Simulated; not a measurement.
# Si4Co2Er2, PBE: a self-consistent calculation at fixed positions

Program: an electronic-structure code (development build), plane waves with its own PAW datasets. The cell is a known structure type with other elements put in, at an estimated volume. It was generated, and needn't be a real material.

## Input

Lengths are in Å, energies in eV and positions fractional. Keys for the starting density, mixing and convergence are left out.

```yaml
crystal:
  lattice:
    - [4.02059446, 0.0, 0.0]
    - [2.01029723, -8.12601239, 0.0]
    - [0.0, 0.0, -3.95872351]
  atoms:
    - { symbol: Si, position: [0.7502, 0.4996, 0.75] }
    - { symbol: Si, position: [0.2498, 0.5004, 0.25] }
    - { symbol: Co, position: [0.3246, 0.3508, 0.75], spin: 3.0 }
    - { symbol: Co, position: [0.6754, 0.6492, 0.25], spin: 3.0 }
    - { symbol: Er, position: [0.1054, 0.7892, 0.75], spin: 3.0 }
    - { symbol: Er, position: [0.8946, 0.2108, 0.25], spin: 3.0 }
    - { symbol: Si, position: [0.4478, 0.1044, 0.75] }
    - { symbol: Si, position: [0.5522, 0.8956, 0.25] }
kpoints:
  mp_grid: { grid: [5, 3, 5], shift: [0.0, 0.0, 0.5] }
magnetization:
  spin_polarized: true
scf:
  occupations: { method: fermi_dirac }
hamiltonian:
  pseudopotentials: { kind: paw }
  xc: pbe
basis:
  ecutwfc: 420
```

## Result

- Free energy: -36975.1281 eV per cell, -4621.8910 eV per atom (its zero depends on the PAW datasets)
- Energy extrapolated to zero smearing: -36974.9737 eV per cell
- Valence electrons: 94
- k-points at the start of the run: 38 (the crystal's symmetry wasn't imposed)
- Spin: collinear
- Total spin moment of the cell: about 5.3 μB

Electrons near each atom are the smooth valence density's integral over a sphere (radii in Å: Si 1.40, Co 1.39, Er 1.40). The spheres may overlap, only waves up to 11 Å⁻¹ are summed, and the values aren't ionic charges. The spin moments are the program's own, from other spheres that don't overlap.

| Atom | Electrons | Spin moment, μB |
|---|---|---|
| Si 1 | 3.67 | 0.00 |
| Si 2 | 3.67 | 0.00 |
| Co 3 | 17.46 | 0.03 |
| Co 4 | 17.46 | 0.03 |
| Er 5 | 19.97 | 2.62 |
| Er 6 | 19.97 | 2.62 |
| Si 7 | 3.80 | 0.00 |
| Si 8 | 3.80 | 0.00 |

Long-wave Fourier components of the smooth valence density, as its integral over the cell times exp(-iG·r), in electrons:

| h k l | d, Å | Re | Im |
|---|---|---|---|
| 0 1 0 | 8.126 | -10.7 | 0.00 |
| 0 2 0 | 4.063 | -33.8 | 0.00 |
| 1 0 0 | 3.903 | 9.97 | 0.00 |
| 1 1 0 | 3.903 | 9.97 | 0.00 |
| 0 1 1 | 3.559 | -6.85 | 0.00 |
| 0 1 -1 | 3.559 | 6.85 | 0.00 |
| 1 2 0 | 3.229 | 12.3 | 0.00 |
| 1 -1 0 | 3.229 | 12.3 | 0.00 |
| 0 2 1 | 2.835 | -34.8 | 0.00 |
| 0 2 -1 | 2.835 | 34.8 | 0.00 |
| 1 0 1 | 2.779 | 37.3 | 0.00 |
| 1 0 -1 | 2.779 | -37.3 | 0.00 |
| 1 1 1 | 2.779 | -37.3 | 0.00 |
| 1 1 -1 | 2.779 | 37.3 | 0.00 |

This state isn't known to be the ground state. An open f shell has many self-consistent states, and a run often ends in a higher one.
